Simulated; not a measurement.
# Au2F2Te8, a composed functional: a self-consistent calculation at fixed positions

Program: an electronic-structure code (development build), plane waves with its own PAW datasets. The cell is a known structure type with other elements put in, then strained and with its atoms displaced. It was generated, and needn't be a real material.

## Input

Lengths are in Å, energies in eV and positions fractional. Keys for the starting density, mixing and convergence are left out.

```yaml
crystal:
  lattice:
    - [-3.179768, 0.057093, 8.529356]
    - [-0.096931, 4.487606, -0.005124]
    - [-8.764677, 0.193731, 0.179253]
  atoms:
    - { symbol: Au, position: [0.996306, 0.013532, 0.002696] }
    - { symbol: Au, position: [0.509754, 0.98388, 0.489511] }
    - { symbol: F, position: [0.254537, 0.530067, 0.240762] }
    - { symbol: F, position: [0.7538, 0.477462, 0.75196] }
    - { symbol: Te, position: [0.990867, 0.018792, 0.715187] }
    - { symbol: Te, position: [0.489919, 0.003859, 0.796236] }
    - { symbol: Te, position: [0.995331, 0.997929, 0.307212] }
    - { symbol: Te, position: [0.508129, 0.960446, 0.195143] }
    - { symbol: Te, position: [0.232054, 0.431608, 0.973185] }
    - { symbol: Te, position: [0.269433, 0.409815, 0.543377] }
    - { symbol: Te, position: [0.752027, 0.598776, 0.049747] }
    - { symbol: Te, position: [0.734514, 0.560355, 0.456843] }
kpoints:
  mp_grid: { grid: [2, 4, 3], shift: [0.5, 0.0, 0.0] }
magnetization:
  spin_polarized: false
scf:
  occupations: { method: gaussian, width: 0.0161 }
  lower_state_search: "off"
hamiltonian:
  pseudopotentials: { kind: paw }
  xc: { exchange: slater, correlation: pbe }
basis:
  ecutwfc: 420
```

## Result

- Free energy: -81252.2538 eV per cell, -6771.0211 eV per atom (its zero depends on the PAW datasets)
- Energy extrapolated to zero smearing: -81252.2524 eV per cell
- Valence electrons: 180
- k-points at the start of the run: 12
- Spin: not polarised

Electrons near each atom are the smooth valence density's integral over a sphere (radii in Å: Au 1.40, F 0.96, Te 1.40). The spheres may overlap, only waves up to 11 Å⁻¹ are summed, and the values aren't ionic charges.

| Atom | Electrons |
|---|---|
| Au 1 | 17.90 |
| Au 2 | 17.91 |
| F 3 | 6.52 |
| F 4 | 6.51 |
| Te 5 | 13.94 |
| Te 6 | 13.91 |
| Te 7 | 13.92 |
| Te 8 | 14.01 |
| Te 9 | 13.79 |
| Te 10 | 13.82 |
| Te 11 | 13.90 |
| Te 12 | 13.83 |

Long-wave Fourier components of the smooth valence density, as its integral over the cell times exp(-iG·r), in electrons:

| h k l | d, Å | Re | Im |
|---|---|---|---|
| 1 0 0 | 8.463 | -1.34 | 2.73 |
| 0 0 1 | 8.145 | 1.46 | -2.62 |
| 1 0 1 | 7.382 | 24.5 | -0.08 |
| 1 0 -1 | 5.017 | 19.3 | -3.04 |
| 2 0 1 | 4.492 | -4.27 | 0.18 |
| 0 1 0 | 4.484 | 23.3 | 1.94 |
| 1 0 2 | 4.348 | -2.80 | 0.95 |
| 2 0 0 | 4.231 | 17.4 | 0.09 |
| 0 0 2 | 4.072 | 18.3 | -0.39 |
| 0 1 1 | 4.000 | 12.7 | 2.96 |
| 1 -1 0 | 3.968 | 20.8 | 8.46 |
| 1 1 0 | 3.957 | -18.2 | -4.50 |
| 1 1 1 | 3.893 | 11.7 | 1.28 |
| 0 1 -1 | 3.861 | -11.2 | 0.94 |

This state isn't known to be the ground state.
